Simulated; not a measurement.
# Cd4As4Na4, PBE: a self-consistent calculation at fixed positions

Program: an electronic-structure code (development build), plane waves with its own PAW datasets. The cell matches entry 7222182 of the Crystallography Open Database, at 1.036 times its volume per atom.

## Input

Lengths are in Å, energies in eV and positions fractional. Keys for the starting density, mixing and convergence are left out.

```yaml
crystal:
  lattice:
    - [7.66598, 0.0, 0.0]
    - [0.0, 4.524102, 0.0]
    - [0.0, 0.0, 8.139538]
  atoms:
    - { symbol: Cd, position: [0.3498, 0.75, 0.0745] }
    - { symbol: Cd, position: [0.1502, 0.25, 0.5745] }
    - { symbol: Cd, position: [0.8498, 0.75, 0.4255] }
    - { symbol: Cd, position: [0.6502, 0.25, 0.9255] }
    - { symbol: As, position: [0.7209, 0.75, 0.1092] }
    - { symbol: As, position: [0.7791, 0.25, 0.6092] }
    - { symbol: As, position: [0.2209, 0.75, 0.3908] }
    - { symbol: As, position: [0.2791, 0.25, 0.8908] }
    - { symbol: Na, position: [0.4839, 0.75, 0.6732] }
    - { symbol: Na, position: [0.0161, 0.25, 0.1732] }
    - { symbol: Na, position: [0.9839, 0.75, 0.8268] }
    - { symbol: Na, position: [0.5161, 0.25, 0.3268] }
kpoints:
  mp_grid: { grid: [3, 4, 3], shift: [0.0, 0.5, 0.5] }
magnetization:
  spin_polarized: false
scf:
  occupations: { method: fermi_dirac }
  lower_state_search: "off"
hamiltonian:
  pseudopotentials: { kind: paw }
  xc: pbe
basis:
  ecutwfc: 420
```

## Result

- Free energy: -58392.8013 eV per cell, -4866.0668 eV per atom (its zero depends on the PAW datasets)
- Energy extrapolated to zero smearing: -58392.8000 eV per cell
- Valence electrons: 176
- k-points at the start of the run: 8
- Spin: not polarised

Electrons near each atom are the smooth valence density's integral over a sphere (radii in Å: Cd 1.40, As 1.40, Na 1.40). The spheres may overlap, only waves up to 11 Å⁻¹ are summed, and the values aren't ionic charges.

| Atom | Electrons |
|---|---|
| Cd 1 | 18.72 |
| Cd 2 | 18.72 |
| Cd 3 | 18.72 |
| Cd 4 | 18.72 |
| As 5 | 14.02 |
| As 6 | 14.02 |
| As 7 | 14.02 |
| As 8 | 14.02 |
| Na 9 | 8.24 |
| Na 10 | 8.24 |
| Na 11 | 8.24 |
| Na 12 | 8.24 |

Long-wave Fourier components of the smooth valence density, as its integral over the cell times exp(-iG·r), in electrons:

| h k l | d, Å | Re | Im |
|---|---|---|---|
| 1 0 1 | 5.581 | -29.4 | 0.00 |
| 1 0 -1 | 5.581 | -29.4 | 0.00 |
| 0 0 2 | 4.070 | 30.2 | 0.00 |
| 0 1 1 | 3.954 | 32.3 | 0.00 |
| 0 1 -1 | 3.954 | -32.3 | 0.00 |
| 2 0 0 | 3.833 | -34.2 | 0.00 |
| 1 0 2 | 3.595 | 2.03 | 0.00 |
| 1 0 -2 | 3.595 | -2.03 | 0.00 |
| 1 1 1 | 3.514 | 7.58 | 0.00 |
| 1 1 -1 | 3.514 | 7.58 | 0.00 |
| 1 -1 1 | 3.514 | -7.58 | 0.00 |
| 1 -1 -1 | 3.514 | -7.58 | 0.00 |
| 2 0 1 | 3.468 | 10.1 | 0.00 |
| 2 0 -1 | 3.468 | -10.1 | 0.00 |

This state isn't known to be the ground state.
